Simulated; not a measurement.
# Cu2FeP6N6, r2SCAN: a self-consistent calculation at fixed positions

Program: an electronic-structure code (development build), plane waves with its own PAW datasets. The cell is a known structure type with other elements put in, then strained and with its atoms displaced. It was generated, and needn't be a real material.

## Input

Lengths are in Å, energies in eV and positions fractional. Keys for the starting density, mixing and convergence are left out.

```yaml
crystal:
  lattice:
    - [-0.034809, 5.84251, 5.745643]
    - [5.883509, -0.062137, 5.772972]
    - [5.877418, 5.863748, -0.056046]
  atoms:
    - { symbol: Cu, position: [0.499744, 0.508875, 0.492463] }
    - { symbol: Cu, position: [0.245576, 0.249317, 0.253394] }
    - { symbol: Fe, position: [6.5e-05, 0.004108, 0.994733] }
    - { symbol: P, position: [0.807926, 0.19223, 0.188329] }
    - { symbol: P, position: [0.808154, 0.193407, 0.810807] }
    - { symbol: P, position: [0.192296, 0.80391, 0.812289] }
    - { symbol: P, position: [0.192959, 0.809236, 0.186871] }
    - { symbol: P, position: [0.8095, 0.806033, 0.191631] }
    - { symbol: P, position: [0.191006, 0.189853, 0.810675] }
    - { symbol: "N", position: [0.691936, 0.306988, 0.313231] }
    - { symbol: "N", position: [0.686376, 0.313547, 0.68764] }
    - { symbol: "N", position: [0.30872, 0.694403, 0.681597] }
    - { symbol: "N", position: [0.309607, 0.693306, 0.309798] }
    - { symbol: "N", position: [0.689636, 0.68663, 0.311092] }
    - { symbol: "N", position: [0.31014, 0.311672, 0.691104] }
kpoints:
  mp_grid: { grid: [3, 3, 3], shift: [0.5, 0.5, 0.0] }
magnetization:
  spin_polarized: false
scf:
  occupations: { method: fermi_dirac, width: 0.1107 }
  lower_state_search: "off"
hamiltonian:
  pseudopotentials: { kind: paw }
  xc: r2scan
basis:
  ecutwfc: 500
```

## Result

- Free energy: -24595.0828 eV per cell, -1639.6722 eV per atom (its zero depends on the PAW datasets)
- Energy extrapolated to zero smearing: -24594.9199 eV per cell
- Valence electrons: 114
- k-points at the start of the run: 14
- Spin: not polarised

Electrons near each atom are the smooth valence density's integral over a sphere (radii in Å: Cu 1.40, Fe 1.40, P 1.39, N 1.02). The spheres may overlap, only waves up to 11 Å⁻¹ are summed, and the values aren't ionic charges.

| Atom | Electrons |
|---|---|
| Cu 1 | 18.31 |
| Cu 2 | 17.93 |
| Fe 3 | 16.64 |
| P 4 | 5.83 |
| P 5 | 5.74 |
| P 6 | 5.80 |
| P 7 | 5.84 |
| P 8 | 5.96 |
| P 9 | 5.98 |
| N 10 | 5.06 |
| N 11 | 5.01 |
| N 12 | 5.06 |
| N 13 | 5.08 |
| N 14 | 5.14 |
| N 15 | 5.11 |

Long-wave Fourier components of the smooth valence density, as its integral over the cell times exp(-iG·r), in electrons:

| h k l | d, Å | Re | Im |
|---|---|---|---|
| 0 1 0 | 6.798 | -4.92 | -17.3 |
| 0 0 1 | 6.790 | -5.30 | -18.4 |
| 1 0 0 | 6.756 | -4.48 | -18.0 |
| 1 1 1 | 6.703 | -5.45 | 18.2 |
| 0 1 1 | 5.898 | 35.5 | 0.02 |
| 1 0 1 | 5.884 | 35.5 | 1.04 |
| 1 1 0 | 5.787 | 35.3 | -2.11 |
| 1 -1 0 | 4.180 | 39.3 | 1.36 |
| 0 1 -1 | 4.156 | 39.6 | -2.07 |
| 1 1 2 | 4.151 | 40.2 | 0.73 |
| 1 0 -1 | 4.141 | 39.7 | -0.40 |
| 1 2 1 | 4.120 | 39.5 | -1.50 |
| 2 1 1 | 4.096 | 39.6 | 0.70 |
| 1 -1 1 | 3.563 | -1.84 | -16.3 |

This state isn't known to be the ground state.
